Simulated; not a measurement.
# HgSe2Rh2, r2SCAN: a self-consistent calculation at fixed positions

Program: an electronic-structure code (development build), plane waves with its own PAW datasets. The cell is a known structure type with other elements put in, at an estimated volume. It was generated, and needn't be a real material.

## Input

Lengths are in Å, energies in eV and positions fractional. Keys for the starting density, mixing and convergence are left out.

```yaml
crystal:
  lattice:
    - [0.0, 3.850613, 0.0]
    - [3.850613, 0.0, 0.0]
    - [1.925306, 1.925306, -6.753748]
  atoms:
    - { symbol: Hg, position: [0.0, 0.0, 0.0] }
    - { symbol: Se, position: [0.3537, 0.3537, 0.2926] }
    - { symbol: Se, position: [0.6463, 0.6463, 0.7074] }
    - { symbol: Rh, position: [0.75, 0.25, 0.5] }
    - { symbol: Rh, position: [0.25, 0.75, 0.5] }
kpoints:
  mp_grid: { grid: [5, 5, 3], shift: [0.0, 0.0, 0.5] }
magnetization:
  spin_polarized: false
scf:
  occupations: { method: fermi_dirac, width: 0.0375 }
  lower_state_search: "off"
hamiltonian:
  pseudopotentials: { kind: paw }
  xc: r2scan
basis:
  ecutwfc: 500
```

## Result

- Free energy: -37615.3599 eV per cell, -7523.0720 eV per atom (its zero depends on the PAW datasets)
- Energy extrapolated to zero smearing: -37615.3534 eV per cell
- Valence electrons: 86
- k-points at the start of the run: 24
- Spin: not polarised

Electrons near each atom are the smooth valence density's integral over a sphere (radii in Å: Hg 1.40, Se 1.40, Rh 1.40). The spheres may overlap, only waves up to 11 Å⁻¹ are summed, and the values aren't ionic charges.

| Atom | Electrons |
|---|---|
| Hg 1 | 18.51 |
| Se 2 | 15.41 |
| Se 3 | 15.41 |
| Rh 4 | 16.66 |
| Rh 5 | 16.66 |

Long-wave Fourier components of the smooth valence density, as its integral over the cell times exp(-iG·r), in electrons:

| h k l | d, Å | Re | Im |
|---|---|---|---|
| 0 0 1 | 6.754 | -20.4 | 0.00 |
| 0 1 0 | 3.703 | -0.19 | 0.00 |
| 1 0 0 | 3.703 | -0.19 | 0.00 |
| 0 1 1 | 3.703 | -0.19 | 0.00 |
| 1 0 1 | 3.703 | -0.19 | 0.00 |
| 0 0 2 | 3.377 | 17.1 | 0.00 |
| 0 1 2 | 2.926 | 32.0 | 0.00 |
| 0 1 -1 | 2.926 | 32.0 | 0.00 |
| 1 0 2 | 2.926 | 32.0 | 0.00 |
| 1 0 -1 | 2.926 | 32.0 | 0.00 |
| 1 1 1 | 2.723 | 12.2 | 0.00 |
| 1 -1 0 | 2.723 | 12.2 | 0.00 |
| 1 1 0 | 2.525 | 23.8 | 0.00 |
| 1 1 2 | 2.525 | 23.8 | 0.00 |

This state isn't known to be the ground state.
